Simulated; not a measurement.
# Ce2Cu2As4, a composed functional: a self-consistent calculation at fixed positions

Program: an electronic-structure code (development build), plane waves with its own PAW datasets. The cell is a known structure type with other elements put in, at an estimated volume. It was generated, and needn't be a real material.

## Input

Lengths are in Å, energies in eV and positions fractional. Keys for the starting density, mixing and convergence are left out.

```yaml
crystal:
  lattice:
    - [3.92517882, 0.0, 0.0]
    - [0.0, 3.92517882, 0.0]
    - [0.0, 0.0, 9.9489273]
  atoms:
    - { symbol: Ce, position: [0.25, 0.25, 0.23713] }
    - { symbol: Ce, position: [0.75, 0.75, 0.76287] }
    - { symbol: Cu, position: [0.75, 0.25, 0.5] }
    - { symbol: Cu, position: [0.25, 0.75, 0.5] }
    - { symbol: As, position: [0.75, 0.25, 0.0] }
    - { symbol: As, position: [0.25, 0.75, 0.0] }
    - { symbol: As, position: [0.75, 0.75, 0.33768] }
    - { symbol: As, position: [0.25, 0.25, 0.66232] }
kpoints:
  mp_grid: { grid: [5, 5, 2], shift: [0.0, 0.0, 0.5] }
magnetization:
  spin_polarized: false
scf:
  occupations: { method: fermi_dirac }
  lower_state_search: "off"
hamiltonian:
  pseudopotentials: { kind: paw }
  xc:
    exchange: { pbe: { weight: 1.0, kappa: 1.197, mu: 0.2694 } }
    correlation: pbesol
basis:
  ecutwfc: 420
```

## Result

- Free energy: -46177.8054 eV per cell, -5772.2257 eV per atom (its zero depends on the PAW datasets)
- Energy extrapolated to zero smearing: -46177.6342 eV per cell
- Valence electrons: 122
- k-points at the start of the run: 6
- Spin: not polarised

Electrons near each atom are the smooth valence density's integral over a sphere (radii in Å: Ce 1.40, Cu 1.40, As 1.40). The spheres may overlap, only waves up to 11 Å⁻¹ are summed, and the values aren't ionic charges.

| Atom | Electrons |
|---|---|
| Ce 1 | 9.41 |
| Ce 2 | 9.41 |
| Cu 3 | 18.63 |
| Cu 4 | 18.63 |
| As 5 | 14.06 |
| As 6 | 14.06 |
| As 7 | 14.38 |
| As 8 | 14.38 |

Long-wave Fourier components of the smooth valence density, as its integral over the cell times exp(-iG·r), in electrons:

| h k l | d, Å | Re | Im |
|---|---|---|---|
| 0 0 1 | 9.949 | -21.5 | 0.00 |
| 0 0 2 | 4.974 | 31.9 | 0.00 |
| 0 1 1 | 3.651 | 7.17 | 0.00 |
| 0 1 -1 | 3.651 | -7.17 | 0.00 |
| 1 0 1 | 3.651 | 7.17 | 0.00 |
| 1 0 -1 | 3.651 | -7.17 | 0.00 |
| 0 0 3 | 3.316 | 9.80 | 0.00 |
| 0 1 2 | 3.081 | -19.9 | 0.00 |
| 0 1 -2 | 3.081 | 19.9 | 0.00 |
| 1 0 2 | 3.081 | -19.9 | 0.00 |
| 1 0 -2 | 3.081 | 19.9 | 0.00 |
| 1 1 0 | 2.776 | 20.3 | 0.00 |
| 1 -1 0 | 2.776 | -20.3 | 0.00 |
| 1 1 1 | 2.673 | 0.15 | 0.00 |

This state isn't known to be the ground state.
